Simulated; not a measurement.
# CoBr2, a composed functional: a self-consistent calculation at fixed positions

Program: an electronic-structure code (development build), plane waves with its own PAW datasets. The cell matches entry 9016149 of the Crystallography Open Database, at 0.985 times its volume per atom.

## Input

Lengths are in Å, energies in eV and positions fractional. Keys for the starting density, mixing and convergence are left out.

```yaml
crystal:
  lattice:
    - [1.85432, 3.211774, 0.0]
    - [-1.85432, 3.211774, 0.0]
    - [0.0, 0.0, 6.136964]
  atoms:
    - { symbol: Co, position: [0.0, 0.0, 0.0] }
    - { symbol: Br, position: [0.33333, 0.33334, 0.25] }
    - { symbol: Br, position: [0.66667, 0.66666, 0.75] }
kpoints:
  mp_grid: { grid: [6, 6, 3], shift: [0.0, 0.0, 0.5] }
magnetization:
  spin_polarized: false
scf:
  occupations: { method: fermi_dirac }
  lower_state_search: "off"
hamiltonian:
  pseudopotentials: { kind: paw }
  xc: { exchange: r2scan, correlation: pbesol }
basis:
  ecutwfc: 500
```

## Result

- Free energy: -10734.5666 eV per cell, -3578.1889 eV per atom (its zero depends on the PAW datasets)
- Energy extrapolated to zero smearing: -10734.4760 eV per cell
- Valence electrons: 31
- k-points at the start of the run: 17
- Spin: not polarised

Electrons near each atom are the smooth valence density's integral over a sphere (radii in Å: Co 1.39, Br 1.40). The spheres may overlap, only waves up to 11 Å⁻¹ are summed, and the values aren't ionic charges.

| Atom | Electrons |
|---|---|
| Co 1 | 16.11 |
| Br 2 | 6.08 |
| Br 3 | 6.08 |

Long-wave Fourier components of the smooth valence density, as its integral over the cell times exp(-iG·r), in electrons:

| h k l | d, Å | Re | Im |
|---|---|---|---|
| 0 0 1 | 6.137 | 15.5 | 0.00 |
| 0 1 0 | 3.212 | 9.73 | 0.00 |
| 1 0 0 | 3.212 | 9.73 | 0.00 |
| 1 1 0 | 3.212 | 9.73 | 0.00 |
| 0 0 2 | 3.068 | 6.74 | 0.00 |
| 0 1 1 | 2.846 | 7.73 | 0.00 |
| 0 1 -1 | 2.846 | 16.6 | 0.00 |
| 1 0 1 | 2.846 | 7.73 | 0.00 |
| 1 0 -1 | 2.846 | 16.6 | 0.00 |
| 1 1 1 | 2.846 | 16.6 | 0.00 |
| 1 1 -1 | 2.846 | 7.73 | 0.00 |
| 0 1 2 | 2.219 | 11.7 | 0.00 |
| 0 1 -2 | 2.219 | 11.7 | 0.00 |
| 1 0 2 | 2.219 | 11.7 | 0.00 |

This state isn't known to be the ground state.
